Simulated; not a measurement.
# Mn4Fe8Si4, PBE: a self-consistent calculation at fixed positions

Program: an electronic-structure code (development build), plane waves with its own PAW datasets. The cell is a crystal's, with a point defect. It was generated, and needn't be a real material.

## Input

Lengths are in Å, energies in eV and positions fractional. Keys for the starting density, mixing and convergence are left out.

```yaml
crystal:
  lattice:
    - [-5.56252, 0.039133, -0.004483]
    - [0.004483, -0.045184, 5.583634]
    - [2.744368, 5.574386, 2.748874]
  atoms:
    - { symbol: Mn, position: [0.993042, 0.003743, 0.001008] }
    - { symbol: Mn, position: [0.517132, 0.487546, 0.015473] }
    - { symbol: Mn, position: [0.721934, 0.758992, 0.497998] }
    - { symbol: Mn, position: [0.266919, 0.261327, 0.495789] }
    - { symbol: Fe, position: [0.847054, 0.137289, 0.24256] }
    - { symbol: Fe, position: [0.376183, 0.617852, 0.266964] }
    - { symbol: Fe, position: [0.649641, 0.881344, 0.734035] }
    - { symbol: Fe, position: [0.126677, 0.391624, 0.739424] }
    - { symbol: Si, position: [0.638132, 0.385181, 0.756638] }
    - { symbol: Fe, position: [0.093139, 0.882465, 0.750594] }
    - { symbol: Fe, position: [0.851598, 0.636885, 0.232972] }
    - { symbol: Fe, position: [0.386776, 0.123382, 0.270196] }
    - { symbol: Fe, position: [0.736674, 0.256289, 0.493064] }
    - { symbol: Si, position: [0.236286, 0.758782, 0.504444] }
    - { symbol: Si, position: [0.004125, 0.495848, 0.998722] }
    - { symbol: Si, position: [0.495321, 0.014488, 0.003809] }
kpoints:
  mp_grid: { grid: [4, 4, 3], shift: [0.5, 0.0, 0.5] }
magnetization:
  spin_polarized: false
scf:
  occupations: { method: fermi_dirac }
  lower_state_search: "off"
hamiltonian:
  pseudopotentials: { kind: paw }
  xc: pbe
basis:
  ecutwfc: 420
```

## Result

- Free energy: -53981.3616 eV per cell, -3373.8351 eV per atom (its zero depends on the PAW datasets)
- Energy extrapolated to zero smearing: -53980.8061 eV per cell
- Valence electrons: 204
- k-points at the start of the run: 24
- Spin: not polarised

Electrons near each atom are the smooth valence density's integral over a sphere (radii in Å: Mn 1.40, Fe 1.40, Si 1.40). The spheres may overlap, only waves up to 11 Å⁻¹ are summed, and the values aren't ionic charges.

| Atom | Electrons |
|---|---|
| Mn 1 | 15.12 |
| Mn 2 | 15.23 |
| Mn 3 | 15.45 |
| Mn 4 | 15.13 |
| Fe 5 | 16.44 |
| Fe 6 | 16.39 |
| Fe 7 | 16.53 |
| Fe 8 | 16.27 |
| Si 9 | 4.14 |
| Fe 10 | 16.28 |
| Fe 11 | 16.28 |
| Fe 12 | 16.52 |
| Fe 13 | 16.46 |
| Si 14 | 3.90 |
| Si 15 | 4.03 |
| Si 16 | 3.90 |

Long-wave Fourier components of the smooth valence density, as the integral over the cell of the density times exp(-iG·r), in electrons:

| h k l | d, Å | Re | Im |
|---|---|---|---|
| 0 0 1 | 5.616 | -15.0 | -13.9 |
| 0 1 0 | 5.032 | 6.92 | -5.03 |
| 1 0 0 | 5.012 | 2.83 | 12.5 |
| 0 1 1 | 4.968 | -10.2 | 19.6 |
| 1 0 -1 | 4.957 | -0.43 | -23.1 |
| 1 -1 -1 | 3.943 | 22.8 | -7.93 |
| 1 1 0 | 3.938 | 0.42 | 8.78 |
| 1 -1 0 | 3.260 | 29.8 | 9.92 |
| 1 1 -1 | 3.226 | 32.8 | 9.92 |
| 1 1 1 | 3.222 | 25.3 | -13.3 |
| 1 -1 -2 | 3.195 | 21.8 | -8.84 |
| 0 1 -1 | 3.133 | 8.56 | 1.20 |
| 1 0 1 | 3.126 | 15.5 | 9.09 |
| 0 1 2 | 3.087 | -3.99 | -16.4 |

This state isn't known to be the ground state. Spin polarisation was switched off, and a magnetic state may lie much lower.
